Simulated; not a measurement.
# Ce2MnN3, a composed functional: a self-consistent calculation at fixed positions

Program: an electronic-structure code (development build), plane waves with its own PAW datasets. The cell is a slab in vacuum. It was generated, and needn't be a real material.

## Input

Lengths are in Å, energies in eV and positions fractional. Keys for the starting density, mixing and convergence are left out.

```yaml
crystal:
  lattice:
    - [3.651951, 0.0, 0.0]
    - [-0.00144, -3.354646, 0.0]
    - [0.0, 0.0, 15.33499]
  atoms:
    - { symbol: Ce, position: [0.76465, 0.753887, 0.310672], spin: 1.0 }
    - { symbol: Ce, position: [0.76776, 0.764068, 0.081034], spin: 1.0 }
    - { symbol: Mn, position: [0.255693, 0.243893, 0.198256], spin: 4.5 }
    - { symbol: "N", position: [0.758356, 0.254457, 0.197462] }
    - { symbol: "N", position: [0.25056, 0.233396, 0.066436] }
    - { symbol: "N", position: [0.253418, 0.258464, 0.327492] }
kpoints:
  mp_grid: { grid: [5, 5, 1], shift: [0.0, 0.5, 0.0] }
magnetization:
  spin_polarized: true
scf:
  occupations: { method: gaussian, width: 0.1986 }
hamiltonian:
  pseudopotentials: { kind: paw }
  xc: { exchange: pbe, correlation: lda }
basis:
  ecutwfc: 420
```

## Result

- Free energy: -18385.2473 eV per cell, -3064.2079 eV per atom (its zero depends on the PAW datasets)
- Energy extrapolated to zero smearing: -18385.1745 eV per cell
- Valence electrons: 54
- k-points at the start of the run: 13
- Spin: collinear
- Total spin moment of the cell: about 1.3 μB

Electrons near each atom are the smooth valence density's integral over a sphere (radii in Å: Ce 1.40, Mn 1.40, N 1.02). The spheres may overlap, only waves up to 11 Å⁻¹ are summed, and the values aren't ionic charges. The spin moments are the program's own, from other spheres that don't overlap.

| Atom | Electrons | Spin moment, μB |
|---|---|---|
| Ce 1 | 9.53 | -0.16 |
| Ce 2 | 9.52 | -0.20 |
| Mn 3 | 15.80 | 1.33 |
| N 4 | 5.18 | 0.01 |
| N 5 | 4.86 | 0.04 |
| N 6 | 4.86 | 0.04 |

Long-wave Fourier components of the smooth valence density, as its integral over the cell times exp(-iG·r), in electrons:

| h k l | d, Å | Re | Im |
|---|---|---|---|
| 0 0 1 | 15.335 | 14.3 | -41.4 |
| 0 0 2 | 7.668 | -16.5 | -12.7 |
| 0 0 3 | 5.112 | -0.62 | 1.06 |
| 0 0 4 | 3.834 | -0.39 | -5.00 |
| 1 0 0 | 3.652 | 0.94 | -3.74 |
| 1 0 1 | 3.553 | -3.59 | -1.78 |
| 1 0 -1 | 3.553 | 4.27 | -0.66 |
| 0 1 0 | 3.355 | 1.15 | -11.5 |
| 1 0 2 | 3.297 | -2.91 | 4.02 |
| 1 0 -2 | 3.297 | 3.18 | 4.26 |
| 0 1 1 | 3.277 | -10.2 | -4.32 |
| 0 1 -1 | 3.277 | 12.0 | -3.04 |
| 0 1 2 | 3.073 | -7.06 | 8.71 |
| 0 1 -2 | 3.073 | 7.56 | 10.5 |

This state isn't known to be the ground state. An open f shell has many self-consistent states, and a run often ends in a higher one.
